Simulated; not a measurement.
# IrRb2Cl6Na, a composed functional: a self-consistent calculation at fixed positions

Program: an electronic-structure code (development build), plane waves with its own PAW datasets. The cell is a known structure type with other elements put in, then strained and with its atoms displaced. It was generated, and needn't be a real material.

## Input

Lengths are in Å, energies in eV and positions fractional. Keys for the starting density, mixing and convergence are left out.

```yaml
crystal:
  lattice:
    - [0.155877, 5.088724, 4.919368]
    - [5.219365, 0.078248, 4.996997]
    - [5.160979, 5.107966, 0.136635]
  atoms:
    - { symbol: Ir, position: [0.538144, 0.496774, 0.479928] }
    - { symbol: Rb, position: [0.250286, 0.167927, 0.309897] }
    - { symbol: Rb, position: [0.750927, 0.735858, 0.741939] }
    - { symbol: Cl, position: [0.736599, 0.321435, 0.246616] }
    - { symbol: Cl, position: [0.184005, 0.722554, 0.295449] }
    - { symbol: Cl, position: [0.287857, 0.771017, 0.725235] }
    - { symbol: Cl, position: [0.738892, 0.275362, 0.712651] }
    - { symbol: Cl, position: [0.200863, 0.294655, 0.719465] }
    - { symbol: Cl, position: [0.710718, 0.724856, 0.290455] }
    - { symbol: Na, position: [0.012333, 0.986494, 0.980587] }
kpoints:
  mp_grid: { grid: [3, 3, 3], shift: [0.0, 0.0, 0.0] }
magnetization:
  spin_polarized: false
scf:
  occupations: { method: tetrahedron }
  lower_state_search: "off"
hamiltonian:
  pseudopotentials: { kind: paw }
  xc:
    exchange: { pbe: { weight: 1.0, kappa: 1.286, mu: 0.1161 } }
    correlation: { pbe: { weight: 1.0, beta: 0.0496 } }
basis:
  ecutwfc: 420
```

## Result

- Free energy: -26053.6230 eV per cell, -2605.3623 eV per atom (its zero depends on the PAW datasets)
- Valence electrons: 86
- k-points at the start of the run: 14
- Spin: not polarised

Electrons near each atom are the smooth valence density's integral over a sphere (radii in Å: Ir 1.40, Rb 1.40, Cl 1.28, Na 1.40). The spheres may overlap, only waves up to 11 Å⁻¹ are summed, and the values aren't ionic charges.

| Atom | Electrons |
|---|---|
| Ir 1 | 16.56 |
| Rb 2 | 7.48 |
| Rb 3 | 7.47 |
| Cl 4 | 6.47 |
| Cl 5 | 6.19 |
| Cl 6 | 6.24 |
| Cl 7 | 6.36 |
| Cl 8 | 6.22 |
| Cl 9 | 6.72 |
| Na 10 | 8.48 |

Long-wave Fourier components of the smooth valence density, as its integral over the cell times exp(-iG·r), in electrons:

| h k l | d, Å | Re | Im |
|---|---|---|---|
| 1 1 1 | 5.936 | -5.90 | 2.75 |
| 0 1 0 | 5.816 | -9.91 | 2.04 |
| 0 0 1 | 5.722 | -15.6 | -0.19 |
| 1 0 0 | 5.697 | -5.42 | 3.19 |
| 0 1 1 | 5.108 | 19.8 | 2.76 |
| 1 0 1 | 5.058 | 19.5 | 1.22 |
| 1 1 0 | 4.886 | 18.5 | -10.3 |
| 1 1 2 | 3.628 | 19.7 | 3.14 |
| 1 2 1 | 3.609 | 19.8 | 10.4 |
| 1 -1 0 | 3.561 | 18.8 | -8.17 |
| 2 1 1 | 3.534 | 20.5 | -12.7 |
| 0 1 -1 | 3.495 | 18.6 | -0.50 |
| 1 0 -1 | 3.458 | 18.0 | -3.10 |
| 1 2 2 | 3.122 | -1.85 | 0.70 |

This state isn't known to be the ground state.
